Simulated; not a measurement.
# CuCrSe2, r2SCANh: a self-consistent calculation at fixed positions

Program: an electronic-structure code (development build), plane waves with its own PAW datasets. The cell is a known structure type with other elements put in, then strained and with its atoms displaced. It was generated, and needn't be a real material.

## Input

Lengths are in Å, energies in eV and positions fractional. Keys for the starting density, mixing and convergence are left out.

```yaml
crystal:
  lattice:
    - [3.494002, 0.033991, 0.005799]
    - [-1.717564, 3.112653, -0.074869]
    - [-0.009243, -2.235206, 6.439718]
  atoms:
    - { symbol: Cu, position: [0.143453, 0.291674, 0.440714], spin: 1.0 }
    - { symbol: Cr, position: [0.994309, 0.99834, 0.999071], spin: 3.0 }
    - { symbol: Se, position: [0.230954, 0.522472, 0.801045] }
    - { symbol: Se, position: [0.730455, 0.482993, 0.220903] }
kpoints:
  mp_grid: { grid: [4, 4, 2], shift: [0, 0, 0] }
magnetization:
  spin_polarized: true
scf:
  occupations: { method: fermi_dirac }
hamiltonian:
  pseudopotentials: { kind: paw }
  xc: r2scanh
basis:
  ecutwfc: 500
```

## Result

The hybrid ran on the mesh above. Its free energy and density were then corrected to a 6×6×3 mesh, by adding the change that an r2SCAN run showed between the two meshes.

- Free energy: -20970.1878 eV per cell, -5242.5470 eV per atom (its zero depends on the PAW datasets)
- Valence electrons: 65
- k-points at the start of the run: 20
- Spin: collinear
- Total spin moment of the cell: about 3.0 μB

Electrons near each atom are the smooth valence density's integral over a sphere (radii in Å: Cu 1.40, Cr 1.40, Se 1.40). The spheres may overlap, only waves up to 11 Å⁻¹ are summed, and the values aren't ionic charges. The spin moments are the program's own, from other spheres that don't overlap.

| Atom | Electrons | Spin moment, μB |
|---|---|---|
| Cu 1 | 18.61 | 0.00 |
| Cr 2 | 13.58 | 2.75 |
| Se 3 | 15.40 | -0.08 |
| Se 4 | 15.40 | -0.04 |

Long-wave Fourier components of the smooth valence density, as its integral over the cell times exp(-iG·r), in electrons:

| h k l | d, Å | Re | Im |
|---|---|---|---|
| 0 0 1 | 6.387 | 3.24 | -6.85 |
| 0 0 2 | 3.193 | 1.07 | 13.0 |
| 0 1 -1 | 3.109 | 15.5 | 11.8 |
| 1 0 0 | 3.027 | 18.5 | -11.2 |
| 1 -1 0 | 2.976 | 15.4 | 11.5 |
| 1 0 -1 | 2.945 | -15.5 | 10.2 |
| 0 1 0 | 2.933 | -15.9 | -13.5 |
| 1 -1 1 | 2.906 | -15.8 | -15.1 |
| 0 1 -2 | 2.676 | 15.6 | -5.16 |
| 1 0 1 | 2.565 | 15.5 | 8.14 |
| 1 -1 -1 | 2.529 | 14.4 | -3.26 |
| 1 0 -2 | 2.421 | -1.70 | -15.2 |
| 1 -1 2 | 2.405 | -0.35 | 13.2 |
| 0 1 1 | 2.369 | -0.35 | 13.5 |

This state isn't known to be the ground state.
